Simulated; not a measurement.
# Rb2F6Ge, a composed functional: a self-consistent calculation at fixed positions

Program: an electronic-structure code (development build), plane waves with its own PAW datasets. The cell is strained, with displaced atoms. It was generated, and needn't be a real material.

## Input

Lengths are in Å, energies in eV and positions fractional. Keys for the starting density, mixing and convergence are left out.

```yaml
crystal:
  lattice:
    - [5.837373, -0.012084, 0.007088]
    - [-2.929152, 5.027463, -0.004848]
    - [0.005833, -0.001239, 4.823034]
  atoms:
    - { symbol: Rb, position: [0.310567, 0.628398, 0.697005] }
    - { symbol: Rb, position: [0.67035, 0.313102, 0.316007] }
    - { symbol: F, position: [0.143521, 0.872538, 0.21369] }
    - { symbol: F, position: [0.149772, 0.305365, 0.187466] }
    - { symbol: F, position: [0.693063, 0.849727, 0.194847] }
    - { symbol: F, position: [0.82596, 0.097395, 0.730293] }
    - { symbol: F, position: [0.245166, 0.124936, 0.775886] }
    - { symbol: F, position: [0.846614, 0.702159, 0.792633] }
    - { symbol: Ge, position: [0.981031, 0.010251, 0.028243] }
kpoints:
  mp_grid: { grid: [4, 4, 4], shift: [0.0, 0.5, 0.5] }
magnetization:
  spin_polarized: false
scf:
  occupations: { method: fermi_dirac }
  lower_state_search: "off"
hamiltonian:
  pseudopotentials: { kind: paw }
  xc: { exchange: r2scan, correlation: pbe }
basis:
  ecutwfc: 500
```

## Result

- Free energy: -15724.8559 eV per cell, -1747.2062 eV per atom (its zero depends on the PAW datasets)
- Energy extrapolated to zero smearing: -15724.8559 eV per cell
- Valence electrons: 74
- k-points at the start of the run: 32
- Spin: not polarised

Electrons near each atom are the smooth valence density's integral over a sphere (radii in Å: Rb 1.40, F 0.96, Ge 1.40). The spheres may overlap, only waves up to 11 Å⁻¹ are summed, and the values aren't ionic charges.

| Atom | Electrons |
|---|---|
| Rb 1 | 7.48 |
| Rb 2 | 7.48 |
| F 3 | 6.82 |
| F 4 | 6.88 |
| F 5 | 6.88 |
| F 6 | 6.77 |
| F 7 | 6.81 |
| F 8 | 6.77 |
| Ge 9 | 15.92 |

Long-wave Fourier components of the smooth valence density, as its integral over the cell times exp(-iG·r), in electrons:

| h k l | d, Å | Re | Im |
|---|---|---|---|
| 1 -1 0 | 5.056 | 18.9 | 4.05 |
| 1 0 0 | 5.038 | 18.5 | 1.42 |
| 0 1 0 | 5.021 | 18.7 | -0.29 |
| 0 0 1 | 4.823 | 14.7 | -0.89 |
| 1 -1 1 | 3.494 | 14.2 | 2.26 |
| 1 0 1 | 3.487 | 14.1 | -0.41 |
| 1 -1 -1 | 3.486 | 17.0 | 0.65 |
| 1 0 -1 | 3.481 | 12.7 | -0.35 |
| 0 1 -1 | 3.479 | 14.8 | 3.17 |
| 0 1 1 | 3.478 | 10.6 | 0.29 |
| 2 -1 0 | 2.919 | 8.98 | -1.07 |
| 1 -2 0 | 2.909 | 9.02 | 0.36 |
| 1 1 0 | 2.899 | 7.73 | 1.99 |
| 2 -2 0 | 2.528 | -9.15 | 3.13 |

This state isn't known to be the ground state.
